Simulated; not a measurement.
# F6RuSn, a composed functional: a self-consistent calculation at fixed positions

Program: an electronic-structure code (development build), plane waves with its own PAW datasets. The cell is a known structure type with other elements put in, at an estimated volume. It was generated, and needn't be a real material.

## Input

Lengths are in Å, energies in eV and positions fractional. Keys for the starting density, mixing and convergence are left out.

```yaml
crystal:
  lattice:
    - [2.608535, 4.518115, 0.0]
    - [-2.608535, 4.518115, 0.0]
    - [-2.608535, 1.506035, 4.684858]
  atoms:
    - { symbol: F, position: [0.421, 0.56, 0.249] }
    - { symbol: F, position: [0.019, 0.172, 0.249] }
    - { symbol: F, position: [0.809, 0.77, 0.249] }
    - { symbol: F, position: [0.579, 0.44, 0.751] }
    - { symbol: F, position: [0.981, 0.828, 0.751] }
    - { symbol: F, position: [0.191, 0.23, 0.751] }
    - { symbol: Ru, position: [0.5, 0.0, 0.5] }
    - { symbol: Sn, position: [0.0, 0.0, 0.0] }
kpoints:
  mp_grid: { grid: [3, 3, 2], shift: [0, 0, 0] }
magnetization:
  spin_polarized: false
scf:
  occupations: { method: gaussian, width: 0.091 }
hamiltonian:
  pseudopotentials: { kind: paw }
  xc: { preset: r2scan0, exx: 0.39 }
basis:
  ecutwfc: 500
```

## Result

The hybrid ran on the mesh above. Its free energy and density were then corrected to a 4×5×4 mesh, by adding the change that an r2SCAN run showed between the two meshes.

- Free energy: -16780.5852 eV per cell, -2097.5732 eV per atom (its zero depends on the PAW datasets)
- Valence electrons: 72
- k-points at the start of the run: 10
- Spin: not polarised

Electrons near each atom are the smooth valence density's integral over a sphere (radii in Å: F 0.96, Ru 1.40, Sn 1.40). The spheres may overlap, only waves up to 11 Å⁻¹ are summed, and the values aren't ionic charges.

| Atom | Electrons |
|---|---|
| F 1 | 6.76 |
| F 2 | 6.76 |
| F 3 | 6.76 |
| F 4 | 6.76 |
| F 5 | 6.76 |
| F 6 | 6.76 |
| Ru 7 | 14.17 |
| Sn 8 | 12.63 |

Long-wave Fourier components of the smooth valence density, as its integral over the cell times exp(-iG·r), in electrons:

| h k l | d, Å | Re | Im |
|---|---|---|---|
| 0 0 1 | 4.685 | -1.78 | 0.00 |
| 0 1 1 | 4.301 | 4.02 | 0.00 |
| 1 0 0 | 4.301 | 4.02 | 0.00 |
| 1 1 0 | 4.301 | 4.02 | 0.00 |
| 0 1 0 | 3.800 | 16.4 | 0.00 |
| 1 0 -1 | 3.800 | 16.4 | 0.00 |
| 1 1 1 | 3.800 | 16.4 | 0.00 |
| 0 1 2 | 2.774 | 19.9 | 0.00 |
| 1 0 1 | 2.774 | 19.9 | 0.00 |
| 1 1 -1 | 2.774 | 19.9 | 0.00 |
| 1 2 1 | 2.608 | 2.07 | 0.00 |
| 1 -1 -1 | 2.608 | 2.07 | 0.00 |
| 2 1 0 | 2.608 | 2.07 | 0.00 |
| 0 1 -1 | 2.387 | -5.58 | 0.00 |

This state isn't known to be the ground state.
